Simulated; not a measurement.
# In2Ag2Se4, r2SCAN: a self-consistent calculation at fixed positions

Program: an electronic-structure code (development build), plane waves with its own PAW datasets. The cell is a known structure type with other elements put in, then strained and with its atoms displaced. It was generated, and needn't be a real material.

## Input

Lengths are in Å, energies in eV and positions fractional. Keys for the starting density, mixing and convergence are left out.

```yaml
crystal:
  lattice:
    - [-0.099075, 5.987342, -0.01205]
    - [5.91022, -0.099075, 0.071674]
    - [2.833874, 2.956187, -5.94337]
  atoms:
    - { symbol: In, position: [0.509708, 0.488716, 0.992663] }
    - { symbol: In, position: [0.262838, 0.754349, 0.505417] }
    - { symbol: Ag, position: [0.013873, 0.005569, 0.987539] }
    - { symbol: Ag, position: [0.743207, 0.25833, 0.514329] }
    - { symbol: Se, position: [0.373898, 0.361043, 0.737099] }
    - { symbol: Se, position: [0.675962, 0.126626, 0.246128] }
    - { symbol: Se, position: [0.874228, 0.900034, 0.747267] }
    - { symbol: Se, position: [0.085325, 0.601366, 0.243631] }
kpoints:
  mp_grid: { grid: [4, 4, 3], shift: [0.0, 0.0, 0.5] }
magnetization:
  spin_polarized: false
scf:
  occupations: { method: cold, width: 0.1643 }
  lower_state_search: "off"
hamiltonian:
  pseudopotentials: { kind: paw }
  xc: r2scan
basis:
  ecutwfc: 500
```

## Result

- Free energy: -48347.0267 eV per cell, -6043.3783 eV per atom (its zero depends on the PAW datasets)
- Energy extrapolated to zero smearing: -48347.0267 eV per cell
- Valence electrons: 128
- k-points at the start of the run: 26
- Spin: not polarised

Electrons near each atom are the smooth valence density's integral over a sphere (radii in Å: In 1.40, Ag 1.40, Se 1.40). The spheres may overlap, only waves up to 11 Å⁻¹ are summed, and the values aren't ionic charges.

| Atom | Electrons |
|---|---|
| In 1 | 11.36 |
| In 2 | 11.34 |
| Ag 3 | 18.30 |
| Ag 4 | 18.38 |
| Se 5 | 15.26 |
| Se 6 | 15.12 |
| Se 7 | 15.15 |
| Se 8 | 15.13 |

Long-wave Fourier components of the smooth valence density, as the integral over the cell of the density times exp(-iG·r), in electrons:

| h k l | d, Å | Re | Im |
|---|---|---|---|
| 0 0 1 | 5.972 | -0.46 | 3.64 |
| 1 0 1 | 5.358 | 12.7 | -11.1 |
| 0 1 0 | 5.346 | 6.28 | -11.4 |
| 1 0 0 | 5.343 | 10.2 | 10.5 |
| 0 1 1 | 5.245 | 8.82 | 9.92 |
| 1 -1 0 | 4.276 | 0.46 | 0.72 |
| 1 1 1 | 4.136 | -1.32 | 3.76 |
| 1 -1 1 | 3.510 | 44.3 | 46.1 |
| 1 -1 -1 | 3.444 | 40.5 | -47.3 |
| 1 1 0 | 3.423 | 44.0 | 42.9 |
| 1 1 2 | 3.377 | 47.1 | -47.3 |
| 0 1 -1 | 3.339 | 4.52 | 1.23 |
| 1 0 2 | 3.320 | 0.22 | 2.07 |
| 1 0 -1 | 3.310 | 3.85 | -1.47 |

This state isn't known to be the ground state.
